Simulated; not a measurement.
# O8Cu4Ag4, PBE +U: a self-consistent calculation at fixed positions

Program: an electronic-structure code (development build), plane waves with its own PAW datasets. The cell matches entry 1509290 of the Crystallography Open Database, at 0.974 times its volume per atom.

## Input

Lengths are in Å, energies in eV and positions fractional. Keys for the starting density, mixing and convergence are left out.

```yaml
crystal:
  lattice:
    - [5.81486453, 0.0, 0.0]
    - [0.0, 2.78187989, 0.0]
    - [-3.74444483, 0.0, 11.45206229]
  atoms:
    - { symbol: O, position: [0.2969, 0.504, 0.17805] }
    - { symbol: O, position: [0.2969, 0.504, 0.67805] }
    - { symbol: O, position: [0.7031, 0.004, 0.07195] }
    - { symbol: O, position: [0.7031, 0.004, 0.57195] }
    - { symbol: O, position: [0.7031, 0.496, 0.32195] }
    - { symbol: O, position: [0.7031, 0.496, 0.82195] }
    - { symbol: O, position: [0.2969, 0.996, 0.42805] }
    - { symbol: O, position: [0.2969, 0.996, 0.92805] }
    - { symbol: Cu, position: [0.5, 0.0, 0.25], spin: 1.0 }
    - { symbol: Cu, position: [0.5, 0.0, 0.75], spin: 1.0 }
    - { symbol: Cu, position: [0.5, 0.5, 0.0], spin: 1.0 }
    - { symbol: Cu, position: [0.5, 0.5, 0.5], spin: 1.0 }
    - { symbol: Ag, position: [0.0, 0.0, 0.0] }
    - { symbol: Ag, position: [0.0, 0.0, 0.5] }
    - { symbol: Ag, position: [0.0, 0.5, 0.25] }
    - { symbol: Ag, position: [0.0, 0.5, 0.75] }
kpoints:
  mp_grid: { grid: [3, 6, 2], shift: [0.0, 0.0, 0.5] }
magnetization:
  spin_polarized: true
scf:
  occupations: { method: fermi_dirac }
hamiltonian:
  pseudopotentials: { kind: paw }
  xc: pbe
  hubbard:
    projectors: all-electron-ortho-atomic
    sites: [{ species: Cu, l: d, u_eff: 5.62 }]
basis:
  ecutwfc: 420
```

## Result

- Free energy: -61381.9943 eV per cell, -3836.3746 eV per atom (its zero depends on the PAW datasets)
- Energy extrapolated to zero smearing: -61381.9230 eV per cell
- Valence electrons: 200
- k-points at the start of the run: 12
- Spin: collinear
- Total spin moment of the cell: about 0.2 μB

Electrons near each atom are the smooth valence density's integral over a sphere (radii in Å: O 0.95, Cu 1.40, Ag 1.40). The spheres may overlap, only waves up to 11 Å⁻¹ are summed, and the values aren't ionic charges. The spin moments are the program's own, from other spheres that don't overlap.

| Atom | Electrons | Spin moment, μB |
|---|---|---|
| O 1 | 5.61 | 0.00 |
| O 2 | 5.61 | 0.00 |
| O 3 | 5.61 | 0.00 |
| O 4 | 5.61 | 0.00 |
| O 5 | 5.61 | 0.00 |
| O 6 | 5.61 | 0.00 |
| O 7 | 5.61 | 0.00 |
| O 8 | 5.61 | 0.00 |
| Cu 9 | 19.70 | 0.06 |
| Cu 10 | 19.70 | 0.06 |
| Cu 11 | 19.70 | 0.06 |
| Cu 12 | 19.70 | 0.06 |
| Ag 13 | 18.06 | -0.01 |
| Ag 14 | 18.06 | -0.01 |
| Ag 15 | 18.06 | -0.01 |
| Ag 16 | 18.06 | -0.01 |

Long-wave Fourier components of the smooth valence density, as its integral over the cell times exp(-iG·r), in electrons:

| h k l | d, Å | Re | Im |
|---|---|---|---|
| 1 0 0 | 5.527 | -15.6 | 0.00 |
| 1 0 -4 | 2.943 | -37.2 | 0.00 |
| 0 0 4 | 2.863 | 97.1 | 0.00 |
| 2 0 0 | 2.764 | 75.3 | 0.00 |
| 0 1 2 | 2.502 | 9.43 | 0.00 |
| 0 1 -2 | 2.502 | 9.43 | 0.00 |
| 1 1 0 | 2.485 | 0.73 | 0.00 |
| 1 -1 0 | 2.485 | -0.73 | 0.00 |
| 1 1 -2 | 2.405 | 65.8 | 0.00 |
| 1 -1 -2 | 2.405 | 65.8 | 0.00 |
| 2 0 -4 | 2.395 | 115 | 0.00 |
| 1 0 4 | 2.270 | 17.2 | 0.00 |
| 1 1 2 | 2.171 | 101 | 0.00 |
| 1 -1 2 | 2.171 | 101 | 0.00 |

This state isn't known to be the ground state.
